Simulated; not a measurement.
# LuOsO2, a composed functional: a self-consistent calculation at fixed positions

Program: an electronic-structure code (development build), plane waves with its own PAW datasets. The cell is a known structure type with other elements put in, then strained and with its atoms displaced. It was generated, and needn't be a real material.

## Input

Lengths are in Å, energies in eV and positions fractional. Keys for the starting density, mixing and convergence are left out.

```yaml
crystal:
  lattice:
    - [3.84431, 0.001606, 0.026277]
    - [0.001606, 3.883912, 0.007698]
    - [0.022654, 0.006636, 3.348977]
  atoms:
    - { symbol: Lu, position: [0.44485, 0.502607, 0.572821] }
    - { symbol: Os, position: [0.010121, 0.039083, 0.003261] }
    - { symbol: O, position: [0.520722, 0.028991, 0.022463] }
    - { symbol: O, position: [0.054807, 0.529408, 0.001287] }
kpoints:
  mp_grid: { grid: [5, 5, 5], shift: [0.0, 0.0, 0.0] }
magnetization:
  spin_polarized: false
scf:
  occupations: { method: fermi_dirac, width: 0.1018 }
  lower_state_search: "off"
hamiltonian:
  pseudopotentials: { kind: paw }
  xc:
    exchange: { pbe: { weight: 1.0, kappa: 0.97, mu: 0.2367 } }
    correlation: lyp
basis:
  ecutwfc: 420
```

## Result

- Free energy: -27290.6317 eV per cell, -6822.6579 eV per atom (its zero depends on the PAW datasets)
- Energy extrapolated to zero smearing: -27290.5851 eV per cell
- Valence electrons: 53
- k-points at the start of the run: 63
- Spin: not polarised

Electrons near each atom are the smooth valence density's integral over a sphere (radii in Å: Lu 1.40, Os 1.40, O 0.95). The spheres may overlap, only waves up to 11 Å⁻¹ are summed, and the values aren't ionic charges.

| Atom | Electrons |
|---|---|
| Lu 1 | 23.06 |
| Os 2 | 15.68 |
| O 3 | 5.89 |
| O 4 | 5.93 |

Long-wave Fourier components of the smooth valence density, as its integral over the cell times exp(-iG·r), in electrons:

| h k l | d, Å | Re | Im |
|---|---|---|---|
| 0 1 0 | 3.884 | -8.46 | -2.46 |
| 1 0 0 | 3.844 | -7.20 | -8.45 |
| 0 0 1 | 3.349 | 2.89 | 7.23 |
| 1 1 0 | 2.733 | 15.7 | 6.15 |
| 1 -1 0 | 2.731 | 15.1 | 7.77 |
| 1 0 1 | 2.542 | 22.7 | -2.64 |
| 0 1 1 | 2.541 | 20.8 | -9.48 |
| 0 1 -1 | 2.531 | 21.1 | 5.48 |
| 1 0 -1 | 2.508 | 17.6 | 9.34 |
| 1 1 1 | 2.131 | -13.7 | 3.04 |
| 1 -1 1 | 2.124 | -14.2 | 3.07 |
| 1 -1 -1 | 2.109 | -10.0 | -8.66 |
| 1 1 -1 | 2.105 | -10.0 | -8.73 |
| 0 2 0 | 1.942 | 21.9 | -4.84 |

This state isn't known to be the ground state.
